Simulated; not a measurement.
# Cd4As4, r2SCAN: a self-consistent calculation at fixed positions

Program: an electronic-structure code (development build), plane waves with its own PAW datasets. The cell is a known structure type with other elements put in, then strained and with its atoms displaced. It was generated, and needn't be a real material.

## Input

Lengths are in Å, energies in eV and positions fractional. Keys for the starting density, mixing and convergence are left out.

```yaml
crystal:
  lattice:
    - [6.248334, 0.039594, -0.003717]
    - [0.024599, 3.778919, -0.01532]
    - [-0.004128, -0.027387, 6.732944]
  atoms:
    - { symbol: Cd, position: [0.019424, 0.254481, 0.207799] }
    - { symbol: Cd, position: [0.471563, 0.745701, 0.701293] }
    - { symbol: Cd, position: [0.523476, 0.252208, 0.297531] }
    - { symbol: Cd, position: [0.986567, 0.730592, 0.80736] }
    - { symbol: As, position: [0.188876, 0.236374, 0.566985] }
    - { symbol: As, position: [0.295929, 0.731918, 0.062485] }
    - { symbol: As, position: [0.701938, 0.275058, 0.938219] }
    - { symbol: As, position: [0.796888, 0.755015, 0.411714] }
kpoints:
  mp_grid: { grid: [3, 5, 3], shift: [0.0, 0.5, 0.0] }
magnetization:
  spin_polarized: false
scf:
  occupations: { method: gaussian, width: 0.1498 }
  lower_state_search: "off"
hamiltonian:
  pseudopotentials: { kind: paw }
  xc: r2scan
basis:
  ecutwfc: 500
```

## Result

- Free energy: -52529.0170 eV per cell, -6566.1271 eV per atom (its zero depends on the PAW datasets)
- Energy extrapolated to zero smearing: -52528.9921 eV per cell
- Valence electrons: 140
- k-points at the start of the run: 23
- Spin: not polarised

Electrons near each atom are the smooth valence density's integral over a sphere (radii in Å: Cd 1.40, As 1.40). The spheres may overlap, only waves up to 11 Å⁻¹ are summed, and the values aren't ionic charges.

| Atom | Electrons |
|---|---|
| Cd 1 | 18.90 |
| Cd 2 | 18.81 |
| Cd 3 | 18.87 |
| Cd 4 | 18.85 |
| As 5 | 14.09 |
| As 6 | 14.11 |
| As 7 | 14.07 |
| As 8 | 14.10 |

Long-wave Fourier components of the smooth valence density, as its integral over the cell times exp(-iG·r), in electrons:

| h k l | d, Å | Re | Im |
|---|---|---|---|
| 0 0 1 | 6.733 | 1.53 | -2.24 |
| 1 0 0 | 6.248 | 1.41 | -0.87 |
| 1 0 -1 | 4.582 | 2.05 | 0.86 |
| 1 0 1 | 4.577 | 9.65 | 0.17 |
| 0 1 0 | 3.779 | -4.67 | 0.00 |
| 0 0 2 | 3.366 | -19.7 | 3.60 |
| 0 1 -1 | 3.307 | 31.9 | 3.24 |
| 0 1 1 | 3.284 | -40.4 | 0.45 |
| 1 1 0 | 3.252 | 1.56 | -1.74 |
| 1 -1 0 | 3.215 | -2.14 | -0.28 |
| 2 0 0 | 3.124 | 19.9 | -1.88 |
| 1 0 -2 | 2.965 | 32.8 | -2.94 |
| 1 0 2 | 2.962 | -33.0 | 0.93 |
| 1 1 -1 | 2.937 | 28.8 | 1.10 |

This state isn't known to be the ground state.
